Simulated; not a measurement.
# Ag4Na4O4, PBE: a self-consistent calculation at fixed positions

Program: an electronic-structure code (development build), plane waves with its own PAW datasets. The cell matches entry 1509474 of the Crystallography Open Database, at 1.048 times its volume per atom.

## Input

Lengths are in Å, energies in eV and positions fractional. Keys for the starting density, mixing and convergence are left out.

```yaml
crystal:
  lattice:
    - [0.0, 0.0, 4.688981]
    - [4.83421, -4.83421, 2.34449]
    - [4.83421, 4.83421, -2.34449]
  atoms:
    - { symbol: Ag, position: [0.1558, 0.0, 0.3116] }
    - { symbol: Ag, position: [0.1558, 0.6884, 0.0] }
    - { symbol: Ag, position: [0.8442, 0.0, 0.6884] }
    - { symbol: Ag, position: [0.8442, 0.3116, 0.0] }
    - { symbol: Na, position: [0.5, 0.6595, 0.6595] }
    - { symbol: Na, position: [0.1595, 0.3405, 0.6595] }
    - { symbol: Na, position: [0.5, 0.3405, 0.3405] }
    - { symbol: Na, position: [0.8405, 0.6595, 0.3405] }
    - { symbol: O, position: [0.0, 0.3068, 0.3068] }
    - { symbol: O, position: [0.3068, 0.6932, 0.3068] }
    - { symbol: O, position: [0.0, 0.6932, 0.6932] }
    - { symbol: O, position: [0.6932, 0.3068, 0.6932] }
kpoints:
  mp_grid: { grid: [4, 3, 3], shift: [0.5, 0.0, 0.0] }
magnetization:
  spin_polarized: false
scf:
  occupations: { method: fermi_dirac }
  lower_state_search: "off"
hamiltonian:
  pseudopotentials: { kind: paw }
  xc: pbe
basis:
  ecutwfc: 420
```

## Result

- Free energy: -38577.4959 eV per cell, -3214.7913 eV per atom (its zero depends on the PAW datasets)
- Energy extrapolated to zero smearing: -38577.4957 eV per cell
- Valence electrons: 136
- k-points at the start of the run: 12
- Spin: not polarised

Electrons near each atom are the smooth valence density's integral over a sphere (radii in Å: Ag 1.40, Na 1.40, O 0.95). The spheres may overlap, only waves up to 11 Å⁻¹ are summed, and the values aren't ionic charges.

| Atom | Electrons |
|---|---|
| Ag 1 | 18.11 |
| Ag 2 | 18.11 |
| Ag 3 | 18.11 |
| Ag 4 | 18.11 |
| Na 5 | 8.37 |
| Na 6 | 8.37 |
| Na 7 | 8.37 |
| Na 8 | 8.37 |
| O 9 | 5.59 |
| O 10 | 5.59 |
| O 11 | 5.59 |
| O 12 | 5.59 |

Long-wave Fourier components of the smooth valence density, as the integral over the cell of the density times exp(-iG·r), in electrons:

| h k l | d, Å | Re | Im |
|---|---|---|---|
| 0 1 0 | 6.837 | -4.33 | 0.00 |
| 0 0 1 | 6.837 | -4.33 | 0.00 |
| 0 1 1 | 4.834 | -12.5 | 0.00 |
| 0 1 -1 | 4.834 | -12.5 | 0.00 |
| 1 0 0 | 4.219 | 34.0 | 0.00 |
| 1 1 0 | 4.219 | 34.0 | 0.00 |
| 1 0 -1 | 4.219 | 34.0 | 0.00 |
| 1 1 -1 | 4.219 | 34.0 | 0.00 |
| 0 2 0 | 3.418 | -18.5 | 0.00 |
| 0 0 2 | 3.418 | -18.5 | 0.00 |
| 1 2 0 | 3.179 | -8.27 | 0.00 |
| 1 0 1 | 3.179 | -8.27 | 0.00 |
| 1 0 -2 | 3.179 | -8.27 | 0.00 |
| 1 1 1 | 3.179 | -8.27 | 0.00 |

This state isn't known to be the ground state.
